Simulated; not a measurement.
# Cs2F6YZn, PBE: a self-consistent calculation at fixed positions

Program: an electronic-structure code (development build), plane waves with its own PAW datasets. The cell is a known structure type with other elements put in, then strained and with its atoms displaced. It was generated, and needn't be a real material.

## Input

Lengths are in Å, energies in eV and positions fractional. Keys for the starting density, mixing and convergence are left out.

```yaml
crystal:
  lattice:
    - [-0.059739, 4.815735, 4.509059]
    - [4.742497, 0.013379, 4.435941]
    - [4.711213, 4.711333, 0.044663]
  atoms:
    - { symbol: Cs, position: [0.237469, 0.26659, 0.250938] }
    - { symbol: Cs, position: [0.757825, 0.759639, 0.750638] }
    - { symbol: F, position: [0.797873, 0.210845, 0.230473] }
    - { symbol: F, position: [0.226268, 0.782709, 0.213728] }
    - { symbol: F, position: [0.218462, 0.782916, 0.778924] }
    - { symbol: F, position: [0.772239, 0.225265, 0.767489] }
    - { symbol: F, position: [0.216776, 0.209411, 0.790043] }
    - { symbol: F, position: [0.782031, 0.764723, 0.227489] }
    - { symbol: "Y", position: [0.010609, 0.996151, 0.011326] }
    - { symbol: Zn, position: [0.503754, 0.483608, 0.502247] }
kpoints:
  mp_grid: { grid: [4, 4, 4], shift: [0.0, 0.5, 0.5] }
magnetization:
  spin_polarized: false
scf:
  occupations: { method: fermi_dirac }
  lower_state_search: "off"
hamiltonian:
  pseudopotentials: { kind: paw }
  xc: pbe
basis:
  ecutwfc: 420
```

## Result

- Free energy: -23370.6174 eV per cell, -2337.0617 eV per atom (its zero depends on the PAW datasets)
- Energy extrapolated to zero smearing: -23370.5566 eV per cell
- Valence electrons: 83
- k-points at the start of the run: 32
- Spin: not polarised

Electrons near each atom are the smooth valence density's integral over a sphere (radii in Å: Cs 1.40, F 0.96, Y 1.40, Zn 1.40). The spheres may overlap, only waves up to 11 Å⁻¹ are summed, and the values aren't ionic charges.

| Atom | Electrons |
|---|---|
| Cs 1 | 6.69 |
| Cs 2 | 6.69 |
| F 3 | 6.72 |
| F 4 | 6.74 |
| F 5 | 6.71 |
| F 6 | 6.67 |
| F 7 | 6.79 |
| F 8 | 6.72 |
| Y 9 | 9.79 |
| Zn 10 | 10.67 |

Long-wave Fourier components of the smooth valence density, as its integral over the cell times exp(-iG·r), in electrons:

| h k l | d, Å | Re | Im |
|---|---|---|---|
| 1 0 0 | 5.457 | 6.52 | -0.41 |
| 1 1 1 | 5.369 | 3.15 | -1.44 |
| 0 1 0 | 5.341 | 5.24 | -0.63 |
| 0 0 1 | 5.298 | 4.57 | -0.48 |
| 0 1 1 | 4.756 | 20.5 | 2.41 |
| 1 0 1 | 4.755 | 20.1 | -4.03 |
| 1 1 0 | 4.449 | 20.6 | -0.48 |
| 1 -1 0 | 3.395 | 12.4 | -1.44 |
| 1 1 2 | 3.331 | 11.2 | -1.55 |
| 2 1 1 | 3.291 | 11.2 | -3.21 |
| 1 0 -1 | 3.259 | 11.8 | -0.93 |
| 1 2 1 | 3.240 | 11.2 | -0.69 |
| 0 1 -1 | 3.208 | 11.2 | 1.06 |
| 2 0 1 | 2.887 | -2.72 | -1.51 |

This state isn't known to be the ground state.
